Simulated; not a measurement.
# ReTmO6Ba2, PBE: a self-consistent calculation at fixed positions

Program: an electronic-structure code (development build), plane waves with its own PAW datasets. The cell is strained, with displaced atoms. It was generated, and needn't be a real material.

## Input

Lengths are in Å, energies in eV and positions fractional. Keys for the starting density, mixing and convergence are left out.

```yaml
crystal:
  lattice:
    - [0.072051, 4.231339, 4.218272]
    - [3.992574, 0.15567, 4.134654]
    - [4.13195, 4.287097, 0.016294]
  atoms:
    - { symbol: Re, position: [0.011532, 0.993622, 0.00441], spin: 2.0 }
    - { symbol: Tm, position: [0.495941, 0.497754, 0.501443], spin: 2.0 }
    - { symbol: O, position: [0.752211, 0.255826, 0.233451] }
    - { symbol: O, position: [0.245915, 0.752912, 0.247409] }
    - { symbol: O, position: [0.248943, 0.740785, 0.757414] }
    - { symbol: O, position: [0.755958, 0.242269, 0.74431] }
    - { symbol: O, position: [0.255031, 0.249039, 0.751787] }
    - { symbol: O, position: [0.76086, 0.746276, 0.252838] }
    - { symbol: Ba, position: [0.245975, 0.256154, 0.248468] }
    - { symbol: Ba, position: [0.742804, 0.749451, 0.754698] }
kpoints:
  mp_grid: { grid: [4, 4, 4], shift: [0.5, 0.0, 0.0] }
magnetization:
  spin_polarized: true
scf:
  occupations: { method: fermi_dirac }
hamiltonian:
  pseudopotentials: { kind: paw }
  xc: pbe
basis:
  ecutwfc: 420
```

## Result

- Free energy: -39092.7492 eV per cell, -3909.2749 eV per atom (its zero depends on the PAW datasets)
- Energy extrapolated to zero smearing: -39092.6452 eV per cell
- Valence electrons: 94
- k-points at the start of the run: 32
- Spin: collinear
- Total spin moment of the cell: about 0.2 μB

Electrons near each atom are the smooth valence density's integral over a sphere (radii in Å: Re 1.40, Tm 1.40, O 0.95, Ba 1.40). The spheres may overlap, only waves up to 11 Å⁻¹ are summed, and the values aren't ionic charges. The spin moments are the program's own, from other spheres that don't overlap.

| Atom | Electrons | Spin moment, μB |
|---|---|---|
| Re 1 | 13.86 | -0.76 |
| Tm 2 | 21.69 | 1.75 |
| O 3 | 5.74 | -0.02 |
| O 4 | 5.73 | -0.04 |
| O 5 | 5.74 | 0.00 |
| O 6 | 5.68 | 0.00 |
| O 7 | 5.72 | -0.03 |
| O 8 | 5.69 | -0.03 |
| Ba 9 | 7.40 | -0.01 |
| Ba 10 | 7.40 | -0.01 |

Long-wave Fourier components of the smooth valence density, as its integral over the cell times exp(-iG·r), in electrons:

| h k l | d, Å | Re | Im |
|---|---|---|---|
| 1 1 1 | 4.853 | -7.57 | -1.22 |
| 0 0 1 | 4.832 | -6.98 | -0.08 |
| 1 0 0 | 4.740 | -7.40 | -1.27 |
| 0 1 0 | 4.615 | -8.42 | 0.15 |
| 1 0 1 | 4.176 | 28.3 | -1.66 |
| 1 1 0 | 4.167 | 28.3 | 0.74 |
| 0 1 1 | 4.022 | 28.2 | 0.54 |
| 2 1 1 | 2.987 | 21.4 | 1.04 |
| 1 1 2 | 2.975 | 21.4 | -2.09 |
| 1 0 -1 | 2.919 | 20.9 | 0.80 |
| 0 1 -1 | 2.914 | 20.7 | 0.51 |
| 1 2 1 | 2.869 | 20.5 | 0.81 |
| 1 -1 0 | 2.825 | 20.0 | -0.61 |
| 2 1 2 | 2.560 | -6.70 | -1.77 |

This state isn't known to be the ground state. An open f shell has many self-consistent states, and a run often ends in a higher one.
